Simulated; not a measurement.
# SnB2O6MgCaPb3, r2SCAN: a self-consistent calculation at fixed positions

Program: an electronic-structure code (development build), plane waves with its own PAW datasets. The cell is a stack of two films. It was generated, and needn't be a real material.

## Input

Lengths are in Å, energies in eV and positions fractional. Keys for the starting density, mixing and convergence are left out.

```yaml
crystal:
  lattice:
    - [4.853041, 0.085539, 0.024328]
    - [-0.094127, -5.406341, 0.024362]
    - [0.046629, -0.042435, 9.328914]
  atoms:
    - { symbol: Sn, position: [0.457795, 0.033448, 0.047055] }
    - { symbol: B, position: [0.459112, 0.506552, 0.229606] }
    - { symbol: B, position: [0.961786, 0.903747, 0.26028] }
    - { symbol: O, position: [0.599394, 0.354197, 0.149837] }
    - { symbol: O, position: [0.611517, 0.555377, 0.367312] }
    - { symbol: O, position: [0.170339, 0.441662, 0.254899] }
    - { symbol: O, position: [0.810873, 0.059041, 0.357252] }
    - { symbol: O, position: [0.840667, 0.865247, 0.128892] }
    - { symbol: O, position: [0.237265, 0.960428, 0.2505] }
    - { symbol: Mg, position: [0.963817, 0.525148, 0.051083] }
    - { symbol: Ca, position: [0.705686, 0.039472, 0.565555] }
    - { symbol: Pb, position: [0.213635, 0.005278, 0.811975] }
    - { symbol: Pb, position: [0.699663, 0.526252, 0.817151] }
    - { symbol: Pb, position: [0.206379, 0.52703, 0.55996] }
kpoints:
  mp_grid: { grid: [4, 4, 2], shift: [0.5, 0.0, 0.0] }
magnetization:
  spin_polarized: false
scf:
  occupations: { method: fermi_dirac, width: 0.0202 }
  lower_state_search: "off"
hamiltonian:
  pseudopotentials: { kind: paw }
  xc: r2scan
total_charge: 1
basis:
  ecutwfc: 500
```

## Result

- Free energy: -49281.5434 eV per cell, -3520.1102 eV per atom (its zero depends on the PAW datasets)
- Energy extrapolated to zero smearing: -49281.5388 eV per cell
- Valence electrons: 117
- k-points at the start of the run: 16
- Spin: not polarised

Electrons near each atom are the smooth valence density's integral over a sphere (radii in Å: Sn 1.40, B 1.15, O 0.95, Mg 1.40, Ca 1.40, Pb 1.40). The spheres may overlap, only waves up to 11 Å⁻¹ are summed, and the values aren't ionic charges.

| Atom | Electrons |
|---|---|
| Sn 1 | 12.24 |
| B 2 | 4.80 |
| B 3 | 5.00 |
| O 4 | 5.93 |
| O 5 | 5.58 |
| O 6 | 5.69 |
| O 7 | 5.76 |
| O 8 | 5.87 |
| O 9 | 5.79 |
| Mg 10 | 9.11 |
| Ca 11 | 8.58 |
| Pb 12 | 12.13 |
| Pb 13 | 12.03 |
| Pb 14 | 11.76 |

Long-wave Fourier components of the smooth valence density, as its integral over the cell times exp(-iG·r), in electrons:

| h k l | d, Å | Re | Im |
|---|---|---|---|
| 0 0 1 | 9.328 | 11.0 | -9.81 |
| 0 1 0 | 5.404 | -0.45 | 0.65 |
| 1 0 0 | 4.851 | -2.97 | 2.11 |
| 0 1 1 | 4.695 | 3.88 | -1.07 |
| 0 0 2 | 4.664 | -4.90 | -7.60 |
| 0 1 -1 | 4.657 | 7.10 | 1.09 |
| 1 0 1 | 4.322 | 0.61 | 1.09 |
| 1 0 -1 | 4.286 | -5.59 | 1.83 |
| 1 -1 0 | 3.674 | -4.80 | -11.2 |
| 1 1 0 | 3.548 | -5.35 | 1.98 |
| 0 1 2 | 3.547 | -2.02 | 0.15 |
| 0 1 -2 | 3.515 | 0.38 | -0.79 |
| 1 -1 1 | 3.420 | 1.57 | -29.9 |
| 1 -1 -1 | 3.417 | -11.7 | -28.6 |

This state isn't known to be the ground state.
